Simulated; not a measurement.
# K7P6, a composed functional: a self-consistent calculation at fixed positions

Program: an electronic-structure code (development build), plane waves with its own PAW datasets. The cell is a crystal's, with a point defect. It was generated, and needn't be a real material.

## Input

Lengths are in Å, energies in eV and positions fractional. Keys for the starting density, mixing and convergence are left out.

```yaml
crystal:
  lattice:
    - [5.111949, -0.14978, 0.116967]
    - [2.722056, -5.339738, 0.079323]
    - [-0.342584, 0.055047, -15.257791]
  atoms:
    - { symbol: K, position: [0.456164, 0.027986, 0.749564] }
    - { symbol: K, position: [0.192995, 0.600995, 0.600707] }
    - { symbol: K, position: [0.817547, 0.394694, 0.116452] }
    - { symbol: K, position: [0.809032, 0.384151, 0.391774] }
    - { symbol: K, position: [0.189199, 0.611808, 0.882626] }
    - { symbol: P, position: [0.914276, 0.21719, 0.88413] }
    - { symbol: P, position: [0.131249, 0.752002, 0.379276] }
    - { symbol: P, position: [0.11651, 0.752209, 0.124998] }
    - { symbol: P, position: [0.872308, 0.217588, 0.628404] }
    - { symbol: K, position: [0.486889, 0.030468, 0.494467] }
    - { symbol: K, position: [0.477753, 0.001467, 0.996357] }
    - { symbol: P, position: [0.799218, 0.431355, 0.749656] }
    - { symbol: P, position: [0.233255, 0.572962, 0.254551] }
kpoints:
  mp_grid: { grid: [4, 4, 2], shift: [0.5, 0.5, 0.0] }
magnetization:
  spin_polarized: false
scf:
  occupations: { method: fermi_dirac }
  lower_state_search: "off"
hamiltonian:
  pseudopotentials: { kind: paw }
  xc: { exchange: { slater: 0.71, b88: 0.29 }, correlation: lda }
basis:
  ecutwfc: 420
```

## Result

- Free energy: -15052.7225 eV per cell, -1157.9017 eV per atom (its zero depends on the PAW datasets)
- Energy extrapolated to zero smearing: -15052.6638 eV per cell
- Valence electrons: 93
- k-points at the start of the run: 16
- Spin: not polarised

Electrons near each atom are the smooth valence density's integral over a sphere (radii in Å: K 1.40, P 1.39). The spheres may overlap, only waves up to 11 Å⁻¹ are summed, and the values aren't ionic charges.

| Atom | Electrons |
|---|---|
| K 1 | 7.89 |
| K 2 | 7.87 |
| K 3 | 7.85 |
| K 4 | 7.86 |
| K 5 | 7.87 |
| P 6 | 4.37 |
| P 7 | 4.51 |
| P 8 | 4.41 |
| P 9 | 4.50 |
| K 10 | 7.84 |
| K 11 | 7.85 |
| P 12 | 4.56 |
| P 13 | 4.59 |

Long-wave Fourier components of the smooth valence density, as its integral over the cell times exp(-iG·r), in electrons:

| h k l | d, Å | Re | Im |
|---|---|---|---|
| 0 0 1 | 15.246 | -0.83 | 8.28 |
| 0 0 2 | 7.623 | 5.39 | 1.27 |
| 0 1 0 | 5.258 | -5.92 | -2.86 |
| 0 0 3 | 5.082 | -2.05 | -6.93 |
| 0 1 -1 | 4.979 | -2.07 | -6.30 |
| 0 1 1 | 4.962 | 3.63 | 8.99 |
| 1 1 0 | 4.703 | -0.37 | -0.49 |
| 1 1 -1 | 4.550 | 1.97 | 4.43 |
| 1 0 0 | 4.484 | 1.62 | -4.10 |
| 1 1 1 | 4.439 | -4.19 | -9.54 |
| 1 0 -1 | 4.346 | -4.53 | 5.21 |
| 0 1 -2 | 4.339 | 8.49 | -1.08 |
| 0 1 2 | 4.317 | 7.89 | 0.87 |
| 1 0 1 | 4.259 | 6.18 | -5.76 |

This state isn't known to be the ground state.
